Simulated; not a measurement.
# SbSm, r2SCAN: a self-consistent calculation at fixed positions

Program: an electronic-structure code (development build), plane waves with its own PAW datasets. The cell is a known structure type with other elements put in, then strained and with its atoms displaced. It was generated, and needn't be a real material.

## Input

Lengths are in Å, energies in eV and positions fractional. Keys for the starting density, mixing and convergence are left out.

```yaml
crystal:
  lattice:
    - [-0.020356, 3.102428, 3.258432]
    - [3.117808, 0.009267, 3.228809]
    - [3.096772, 3.05177, 0.030302]
  atoms:
    - { symbol: Sb, position: [0.497236, 0.488721, 0.504693] }
    - { symbol: Sm, position: [0.988604, 0.00651, 0.992603] }
kpoints:
  mp_grid: { grid: [5, 5, 5], shift: [0.5, 0.5, 0.5] }
magnetization:
  spin_polarized: false
scf:
  occupations: { method: methfessel_paxton, width: 0.0502 }
hamiltonian:
  pseudopotentials: { kind: paw }
  xc: r2scan
basis:
  ecutwfc: 500
```

## Result

- Free energy: -14754.6572 eV per cell, -7377.3286 eV per atom (its zero depends on the PAW datasets)
- Energy extrapolated to zero smearing: -14754.6581 eV per cell
- Valence electrons: 31
- k-points at the start of the run: 63
- Spin: not polarised

Electrons near each atom are the smooth valence density's integral over a sphere (radii in Å: Sb 1.40, Sm 1.40). The spheres may overlap, only waves up to 11 Å⁻¹ are summed, and the values aren't ionic charges.

| Atom | Electrons |
|---|---|
| Sb 1 | 13.31 |
| Sm 2 | 13.66 |

Long-wave Fourier components of the smooth valence density, as its integral over the cell times exp(-iG·r), in electrons:

| h k l | d, Å | Re | Im |
|---|---|---|---|
| 1 0 0 | 3.662 | -0.21 | 0.55 |
| 1 1 1 | 3.629 | -0.18 | 0.18 |
| 0 1 0 | 3.617 | -0.17 | -1.15 |
| 0 0 1 | 3.583 | -0.19 | 0.77 |
| 1 1 0 | 3.228 | 18.7 | 1.12 |
| 0 1 1 | 3.117 | 18.1 | 0.43 |
| 1 0 1 | 3.072 | 17.8 | 0.92 |
| 2 1 1 | 2.247 | 12.7 | 1.42 |
| 1 2 1 | 2.243 | 12.7 | 1.08 |
| 1 0 -1 | 2.242 | 12.8 | 0.47 |
| 0 1 -1 | 2.204 | 12.5 | 0.13 |
| 1 -1 0 | 2.203 | 12.4 | 0.32 |
| 1 1 2 | 2.174 | 12.2 | 0.91 |
| 2 1 0 | 1.944 | -0.67 | -0.08 |

This state isn't known to be the ground state.
